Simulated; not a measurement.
# Hg2PbI2S2, revPBE: a self-consistent calculation at fixed positions

Program: an electronic-structure code (development build), plane waves with its own PAW datasets. The cell is a known structure type with other elements put in, then strained and with its atoms displaced. It was generated, and needn't be a real material.

## Input

Lengths are in Å, energies in eV and positions fractional. Keys for the starting density, mixing and convergence are left out.

```yaml
crystal:
  lattice:
    - [2.268309, 3.807962, -0.023872]
    - [-2.21037, 3.774512, 0.012357]
    - [-0.133606, -2.548466, 13.70591]
  atoms:
    - { symbol: Hg, position: [0.622992, 0.533347, 0.764598] }
    - { symbol: Hg, position: [0.404248, 0.400177, 0.273293] }
    - { symbol: Pb, position: [0.010242, 0.99802, 0.003586] }
    - { symbol: I, position: [0.864751, 0.944632, 0.592312] }
    - { symbol: I, position: [0.158798, 0.11325, 0.38776] }
    - { symbol: S, position: [0.223556, 0.29447, 0.884591] }
    - { symbol: S, position: [0.745279, 0.676259, 0.133901] }
kpoints:
  mp_grid: { grid: [5, 5, 2], shift: [0.5, 0.0, 0.5] }
magnetization:
  spin_polarized: false
scf:
  occupations: { method: fermi_dirac }
  lower_state_search: "off"
hamiltonian:
  pseudopotentials: { kind: paw }
  xc: revpbe
basis:
  ecutwfc: 420
```

## Result

- Free energy: -56413.4753 eV per cell, -8059.0679 eV per atom (its zero depends on the PAW datasets)
- Energy extrapolated to zero smearing: -56413.4608 eV per cell
- Valence electrons: 100
- k-points at the start of the run: 25
- Spin: not polarised

Electrons near each atom are the smooth valence density's integral over a sphere (radii in Å: Hg 1.40, Pb 1.40, I 1.40, S 1.32). The spheres may overlap, only waves up to 11 Å⁻¹ are summed, and the values aren't ionic charges.

| Atom | Electrons |
|---|---|
| Hg 1 | 18.33 |
| Hg 2 | 18.38 |
| Pb 3 | 11.79 |
| I 4 | 15.00 |
| I 5 | 15.04 |
| S 6 | 5.15 |
| S 7 | 5.08 |

Long-wave Fourier components of the smooth valence density, as the integral over the cell of the density times exp(-iG·r), in electrons:

| h k l | d, Å | Re | Im |
|---|---|---|---|
| 0 0 1 | 13.701 | -5.82 | -2.30 |
| 0 0 2 | 6.850 | -14.4 | 8.82 |
| 0 0 3 | 4.567 | 15.9 | 1.26 |
| 1 0 0 | 3.858 | 1.52 | 0.37 |
| 1 0 -1 | 3.825 | 23.5 | -0.48 |
| 0 1 0 | 3.818 | 0.67 | -9.44 |
| 1 1 -1 | 3.776 | -8.49 | -11.2 |
| 0 1 -1 | 3.757 | 5.38 | 5.62 |
| 1 1 0 | 3.726 | 17.9 | -0.89 |
| 1 0 1 | 3.612 | -25.4 | 3.27 |
| 0 1 1 | 3.604 | -22.2 | 1.83 |
| 1 1 -2 | 3.560 | -19.7 | 4.44 |
| 1 0 -2 | 3.531 | 9.10 | 4.30 |
| 0 1 -2 | 3.455 | 19.5 | 11.6 |

This state isn't known to be the ground state.
